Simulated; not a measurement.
# Sr4Pd4In2, PBE: a self-consistent calculation at fixed positions

Program: an electronic-structure code (development build), plane waves with its own PAW datasets. The cell is disordered. It was generated, and needn't be a real material.

## Input

Lengths are in Å, energies in eV and positions fractional. Keys for the starting density, mixing and convergence are left out.

```yaml
crystal:
  lattice:
    - [6.815167, 0.370561, 1.879499]
    - [-0.398205, 6.036148, 1.826215]
    - [-0.579818, -1.684954, 6.227154]
  atoms:
    - { symbol: Sr, position: [0.164848, 0.720603, 0.769674] }
    - { symbol: Sr, position: [0.227993, 0.352716, 0.163446] }
    - { symbol: Sr, position: [0.051583, 0.861186, 0.284911] }
    - { symbol: Sr, position: [0.339861, 0.212238, 0.649211] }
    - { symbol: Pd, position: [0.661156, 0.110473, 0.280236] }
    - { symbol: Pd, position: [0.836967, 0.474227, 0.498384] }
    - { symbol: Pd, position: [0.724347, 0.874946, 0.665471] }
    - { symbol: Pd, position: [0.450011, 0.923921, 0.017884] }
    - { symbol: In, position: [0.920935, 0.138936, 0.910245] }
    - { symbol: In, position: [0.765741, 0.558917, 0.973301] }
kpoints:
  mp_grid: { grid: [3, 3, 3], shift: [0.0, 0.0, 0.5] }
magnetization:
  spin_polarized: false
scf:
  occupations: { method: fermi_dirac }
  lower_state_search: "off"
hamiltonian:
  pseudopotentials: { kind: paw }
  xc: pbe
basis:
  ecutwfc: 420
```

## Result

- Free energy: -53263.8123 eV per cell, -5326.3812 eV per atom (its zero depends on the PAW datasets)
- Energy extrapolated to zero smearing: -53263.6970 eV per cell
- Valence electrons: 138
- k-points at the start of the run: 14
- Spin: not polarised

Electrons near each atom are the smooth valence density's integral over a sphere (radii in Å: Sr 1.40, Pd 1.40, In 1.40). The spheres may overlap, only waves up to 11 Å⁻¹ are summed, and the values aren't ionic charges.

| Atom | Electrons |
|---|---|
| Sr 1 | 8.15 |
| Sr 2 | 8.10 |
| Sr 3 | 8.13 |
| Sr 4 | 8.10 |
| Pd 5 | 17.12 |
| Pd 6 | 17.03 |
| Pd 7 | 17.16 |
| Pd 8 | 17.17 |
| In 9 | 11.53 |
| In 10 | 11.38 |

Long-wave Fourier components of the smooth valence density, as its integral over the cell times exp(-iG·r), in electrons:

| h k l | d, Å | Re | Im |
|---|---|---|---|
| 1 0 0 | 6.980 | 1.59 | 31.5 |
| 0 0 1 | 6.396 | 7.95 | 3.67 |
| 0 1 0 | 6.303 | 20.0 | 1.26 |
| 1 0 1 | 5.124 | -11.6 | -8.46 |
| 1 1 0 | 4.828 | -23.2 | -0.19 |
| 0 1 1 | 4.547 | -2.49 | 1.20 |
| 1 -1 0 | 4.541 | -19.5 | -0.73 |
| 0 1 -1 | 4.434 | 27.1 | 5.74 |
| 1 0 -1 | 4.392 | -6.65 | -19.2 |
| 1 1 1 | 4.109 | 13.0 | -22.2 |
| 1 -1 1 | 3.855 | -8.53 | 25.5 |
| 1 1 -1 | 3.640 | -4.13 | -6.95 |
| 1 -1 -1 | 3.568 | 1.36 | -4.45 |
| 2 0 0 | 3.490 | -22.6 | 7.67 |

This state isn't known to be the ground state.
